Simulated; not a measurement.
# O6Rb2Na4B2, PBE: a self-consistent calculation at fixed positions

Program: an electronic-structure code (development build), plane waves with its own PAW datasets. The cell is strained, with displaced atoms. It was generated, and needn't be a real material.

## Input

Lengths are in Å, energies in eV and positions fractional. Keys for the starting density, mixing and convergence are left out.

```yaml
crystal:
  lattice:
    - [6.04224, 0.004247, 0.024859]
    - [0.003934, 5.585361, -0.016179]
    - [0.022491, -0.015806, 5.492467]
  atoms:
    - { symbol: O, position: [0.249928, 0.946604, 0.651008] }
    - { symbol: O, position: [0.235141, 0.531093, 0.656303] }
    - { symbol: O, position: [0.738155, 0.045795, 0.345254] }
    - { symbol: O, position: [0.749463, 0.444984, 0.357315] }
    - { symbol: Rb, position: [0.745646, 0.74935, 0.878915] }
    - { symbol: Rb, position: [0.252781, 0.265637, 0.11011] }
    - { symbol: O, position: [0.255409, 0.754522, 0.033514] }
    - { symbol: O, position: [0.751043, 0.255765, 0.976269] }
    - { symbol: Na, position: [0.475365, 0.743223, 0.366987] }
    - { symbol: Na, position: [0.026385, 0.752618, 0.364095] }
    - { symbol: Na, position: [0.981636, 0.251766, 0.6404] }
    - { symbol: Na, position: [0.513673, 0.259542, 0.627362] }
    - { symbol: B, position: [0.237681, 0.745178, 0.784143] }
    - { symbol: B, position: [0.746107, 0.254698, 0.212162] }
kpoints:
  mp_grid: { grid: [3, 3, 4], shift: [0.0, 0.5, 0.5] }
magnetization:
  spin_polarized: false
scf:
  occupations: { method: fermi_dirac }
  lower_state_search: "off"
hamiltonian:
  pseudopotentials: { kind: paw }
  xc: pbe
basis:
  ecutwfc: 420
```

## Result

- Free energy: -16208.4725 eV per cell, -1157.7480 eV per atom (its zero depends on the PAW datasets)
- Energy extrapolated to zero smearing: -16208.4725 eV per cell
- Valence electrons: 96
- k-points at the start of the run: 18
- Spin: not polarised

Electrons near each atom are the smooth valence density's integral over a sphere (radii in Å: O 0.95, Rb 1.40, Na 1.40, B 1.15). The spheres may overlap, only waves up to 11 Å⁻¹ are summed, and the values aren't ionic charges.

| Atom | Electrons |
|---|---|
| O 1 | 5.89 |
| O 2 | 5.87 |
| O 3 | 5.86 |
| O 4 | 5.92 |
| Rb 5 | 7.50 |
| Rb 6 | 7.51 |
| O 7 | 5.86 |
| O 8 | 5.93 |
| Na 9 | 8.51 |
| Na 10 | 8.49 |
| Na 11 | 8.54 |
| Na 12 | 8.51 |
| B 13 | 5.54 |
| B 14 | 6.03 |

Long-wave Fourier components of the smooth valence density, as its integral over the cell times exp(-iG·r), in electrons:

| h k l | d, Å | Re | Im |
|---|---|---|---|
| 1 0 0 | 6.042 | -0.30 | -0.90 |
| 0 1 0 | 5.585 | -1.73 | -0.53 |
| 0 0 1 | 5.492 | -12.0 | 0.14 |
| 1 1 0 | 4.104 | 12.7 | 0.55 |
| 1 -1 0 | 4.098 | -12.8 | 0.32 |
| 1 0 1 | 4.081 | 8.58 | 1.38 |
| 1 0 -1 | 4.048 | -8.15 | -1.12 |
| 0 1 -1 | 3.928 | -8.33 | 0.61 |
| 0 1 1 | 3.905 | 8.76 | -0.46 |
| 1 -1 1 | 3.300 | 2.20 | 2.28 |
| 1 1 1 | 3.290 | -1.68 | -1.99 |
| 1 1 -1 | 3.286 | -3.35 | 1.33 |
| 1 -1 -1 | 3.269 | 2.53 | -0.38 |
| 2 0 0 | 3.021 | -12.8 | -1.30 |

This state isn't known to be the ground state.
